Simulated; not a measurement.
# Ta4Ni2, BLYP +U with spin-orbit coupling: a self-consistent calculation at fixed positions

Program: an electronic-structure code (development build), plane waves with its own PAW datasets. The cell is strained, with displaced atoms. It was generated, and needn't be a real material.

## Input

Lengths are in Å, energies in eV and positions fractional. Keys for the starting density, mixing and convergence are left out.

```yaml
crystal:
  lattice:
    - [-0.002542, 0.003932, 4.858661]
    - [3.09572, -3.094317, 2.4252]
    - [3.099935, 3.09599, -2.428443]
  atoms:
    - { symbol: Ta, position: [0.663812, 0.540499, 0.863226] }
    - { symbol: Ta, position: [0.130891, 0.201389, 0.483196] }
    - { symbol: Ta, position: [0.248321, 0.568786, 0.194655] }
    - { symbol: Ta, position: [0.814203, 0.87171, 0.505941] }
    - { symbol: Ni, position: [0.303549, 0.004978, 0.003099], spin: 2, spin_axis: [0.61885, 0.61806, -0.4848] }
    - { symbol: Ni, position: [0.701325, 0.067575, 0.011767], spin: 2, spin_axis: [0.61885, 0.61806, -0.4848] }
kpoints:
  mp_grid: { grid: [5, 4, 4], shift: [0.0, 0.5, 0.5] }
magnetization:
  noncollinear: true
  spin_orbit: true
scf:
  occupations: { method: fermi_dirac }
hamiltonian:
  pseudopotentials: { kind: paw_fr }
  xc: blyp
  hubbard:
    projectors: all-electron-ortho-atomic
    sites: [{ species: Ni, l: d, u_eff: 5.97 }]
basis:
  ecutwfc: 420
```

## Result

- Free energy: -51606.6215 eV per cell, -8601.1036 eV per atom (its zero depends on the PAW datasets)
- Energy extrapolated to zero smearing: -51606.5214 eV per cell
- Valence electrons: 88
- k-points at the start of the run: 80
- Spin: spinor wavefunctions, with every site's spin moment under 0.01 μB

Electrons near each atom are the smooth valence density's integral over a sphere (radii in Å: Ta 1.40, Ni 1.38). The spheres may overlap, only waves up to 11 Å⁻¹ are summed, and the values aren't ionic charges.

| Atom | Electrons |
|---|---|
| Ta 1 | 11.39 |
| Ta 2 | 11.32 |
| Ta 3 | 11.38 |
| Ta 4 | 11.33 |
| Ni 5 | 18.62 |
| Ni 6 | 18.61 |

Eigenvalues of the Hubbard occupation matrices (spin and orbital together):

- Ni 5 3d: 0.86 0.86 0.88 0.88 0.90 0.90 0.92 0.92 0.92 0.92
- Ni 6 3d: 0.86 0.86 0.87 0.87 0.91 0.91 0.92 0.92 0.92 0.92

Long-wave Fourier components of the smooth valence density, as its integral over the cell times exp(-iG·r), in electrons:

| h k l | d, Å | Re | Im |
|---|---|---|---|
| 0 0 1 | 4.382 | 22.1 | -3.82 |
| 0 1 0 | 4.379 | 21.9 | -2.89 |
| 1 0 0 | 3.826 | -4.75 | 0.50 |
| 1 0 -1 | 3.825 | -7.82 | 3.79 |
| 1 1 0 | 3.821 | -5.30 | 0.94 |
| 1 1 -1 | 3.820 | -6.64 | -1.12 |
| 0 1 1 | 3.098 | 13.5 | -2.92 |
| 0 1 -1 | 3.097 | 13.3 | -2.09 |
| 2 1 -1 | 2.429 | -3.39 | 8.76 |
| 1 -1 0 | 2.408 | -1.54 | 2.20 |
| 1 -1 -1 | 2.408 | -26.3 | -12.0 |
| 1 0 1 | 2.408 | -21.9 | -1.65 |
| 1 0 -2 | 2.407 | 2.69 | 5.32 |
| 1 1 1 | 2.407 | 10.6 | -1.76 |

This state isn't known to be the ground state.
